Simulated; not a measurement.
# I2Zn2O8H2, a composed functional: a self-consistent calculation at fixed positions

Program: an electronic-structure code (development build), plane waves with its own PAW datasets. The cell is strained, with displaced atoms. It was generated, and needn't be a real material.

## Input

Lengths are in Å, energies in eV and positions fractional. Keys for the starting density, mixing and convergence are left out.

```yaml
crystal:
  lattice:
    - [4.79473, -0.009111, -0.002103]
    - [2.408313, -5.759363, 0.002465]
    - [0.005, 0.003958, -6.480136]
  atoms:
    - { symbol: I, position: [0.737719, 0.420761, 0.666137] }
    - { symbol: I, position: [0.176911, 0.599857, 0.135588] }
    - { symbol: Zn, position: [0.478278, 0.024532, 0.887911] }
    - { symbol: Zn, position: [0.475882, 0.992198, 0.39229] }
    - { symbol: O, position: [0.738494, 0.083115, 0.624826] }
    - { symbol: O, position: [0.809369, 0.878392, 0.144589] }
    - { symbol: O, position: [0.078597, 0.285493, 0.423347] }
    - { symbol: O, position: [0.367362, 0.67966, 0.917181] }
    - { symbol: O, position: [0.566837, 0.347182, 0.424697] }
    - { symbol: O, position: [0.919586, 0.679402, 0.946786] }
    - { symbol: O, position: [0.195687, 0.193309, 0.130818] }
    - { symbol: O, position: [0.364011, 0.828496, 0.638984] }
    - { symbol: H, position: [0.993777, 0.341507, 0.116022] }
    - { symbol: H, position: [0.36212, 0.673023, 0.637893] }
kpoints:
  mp_grid: { grid: [4, 3, 3], shift: [0.5, 0.5, 0.0] }
magnetization:
  spin_polarized: false
scf:
  occupations: { method: fermi_dirac }
  lower_state_search: "off"
hamiltonian:
  pseudopotentials: { kind: paw }
  xc: { exchange: slater, correlation: pbe }
basis:
  ecutwfc: 420
```

## Result

- Free energy: -25403.0248 eV per cell, -1814.5018 eV per atom (its zero depends on the PAW datasets)
- Energy extrapolated to zero smearing: -25402.9237 eV per cell
- Valence electrons: 108
- k-points at the start of the run: 18
- Spin: not polarised

Electrons near each atom are the smooth valence density's integral over a sphere (radii in Å: I 1.40, Zn 1.40, O 0.95, H 0.66). The spheres may overlap, only waves up to 11 Å⁻¹ are summed, and the values aren't ionic charges.

| Atom | Electrons |
|---|---|
| I 1 | 15.23 |
| I 2 | 16.30 |
| Zn 3 | 11.08 |
| Zn 4 | 11.27 |
| O 5 | 5.44 |
| O 6 | 5.59 |
| O 7 | 5.42 |
| O 8 | 5.65 |
| O 9 | 5.53 |
| O 10 | 5.85 |
| O 11 | 5.64 |
| O 12 | 5.71 |
| H 13 | 0.85 |
| H 14 | 1.08 |

Long-wave Fourier components of the smooth valence density, as its integral over the cell times exp(-iG·r), in electrons:

| h k l | d, Å | Re | Im |
|---|---|---|---|
| 0 0 1 | 6.480 | 1.90 | 1.22 |
| 0 1 0 | 5.755 | 0.59 | 1.24 |
| 1 1 0 | 4.432 | -10.1 | 0.85 |
| 1 0 0 | 4.420 | -13.8 | -2.54 |
| 0 1 -1 | 4.306 | -3.53 | 21.0 |
| 0 1 1 | 4.300 | -2.59 | 19.2 |
| 1 1 1 | 3.659 | 6.81 | 28.3 |
| 1 1 -1 | 3.657 | -25.4 | 4.45 |
| 1 0 1 | 3.654 | -6.33 | -25.0 |
| 1 0 -1 | 3.649 | 27.2 | -3.04 |
| 0 0 2 | 3.240 | 5.65 | -7.35 |
| 1 2 0 | 3.001 | -36.3 | 3.17 |
| 1 -1 0 | 2.990 | -27.1 | -0.75 |
| 0 2 0 | 2.877 | 9.80 | -2.21 |

This state isn't known to be the ground state.
